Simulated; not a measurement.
# Pr2CuO4, r2SCAN: a self-consistent calculation at fixed positions

Program: an electronic-structure code (development build), plane waves with its own PAW datasets. The cell is strained, with displaced atoms. It was generated, and needn't be a real material.

## Input

Lengths are in Å, energies in eV and positions fractional. Keys for the starting density, mixing and convergence are left out.

```yaml
crystal:
  lattice:
    - [0.017725, 4.053149, -0.011895]
    - [3.976699, 0.017725, -0.008515]
    - [2.010363, 2.053808, -6.126442]
  atoms:
    - { symbol: Pr, position: [0.354058, 0.364974, 0.291357] }
    - { symbol: Pr, position: [0.63009, 0.642225, 0.711122] }
    - { symbol: Cu, position: [0.986178, 0.009525, 0.993839] }
    - { symbol: O, position: [0.532257, 0.979563, 0.989775] }
    - { symbol: O, position: [0.047105, 0.525277, 0.99599] }
    - { symbol: O, position: [0.745842, 0.215368, 0.523375] }
    - { symbol: O, position: [0.251596, 0.726645, 0.503644] }
kpoints:
  mp_grid: { grid: [5, 5, 3], shift: [0.0, 0.5, 0.0] }
magnetization:
  spin_polarized: false
scf:
  occupations: { method: fermi_dirac }
  lower_state_search: standard
hamiltonian:
  pseudopotentials: { kind: paw }
  xc: r2scan
basis:
  ecutwfc: 500
```

## Result

- Free energy: -22809.9276 eV per cell, -3258.5611 eV per atom (its zero depends on the PAW datasets)
- Energy extrapolated to zero smearing: -22809.6378 eV per cell
- Valence electrons: 69
- k-points at the start of the run: 38
- Spin: not polarised

Electrons near each atom are the smooth valence density's integral over a sphere (radii in Å: Pr 1.40, Cu 1.40, O 0.95). The spheres may overlap, only waves up to 11 Å⁻¹ are summed, and the values aren't ionic charges.

| Atom | Electrons |
|---|---|
| Pr 1 | 10.34 |
| Pr 2 | 10.43 |
| Cu 3 | 19.00 |
| O 4 | 5.68 |
| O 5 | 5.67 |
| O 6 | 5.71 |
| O 7 | 5.71 |

Long-wave Fourier components of the smooth valence density, as the integral over the cell of the density times exp(-iG·r), in electrons:

| h k l | d, Å | Re | Im |
|---|---|---|---|
| 0 0 1 | 6.116 | 12.5 | 2.22 |
| 1 0 1 | 3.854 | 6.57 | 0.99 |
| 1 0 0 | 3.841 | 5.90 | 0.43 |
| 0 1 1 | 3.787 | 7.54 | 1.60 |
| 0 1 0 | 3.777 | 6.74 | 0.79 |
| 0 0 2 | 3.058 | 22.8 | 0.55 |
| 1 0 2 | 2.883 | 24.7 | 1.76 |
| 1 0 -1 | 2.866 | 24.2 | 1.05 |
| 0 1 2 | 2.853 | 23.0 | 1.46 |
| 1 1 1 | 2.851 | 7.32 | 2.08 |
| 0 1 -1 | 2.841 | 22.6 | -0.68 |
| 1 -1 0 | 2.826 | 7.10 | 6.39 |
| 1 1 2 | 2.591 | 10.9 | 2.92 |
| 1 1 0 | 2.577 | 12.4 | 3.96 |

This state isn't known to be the ground state. Spin polarisation was switched off, and a magnetic state may lie much lower.
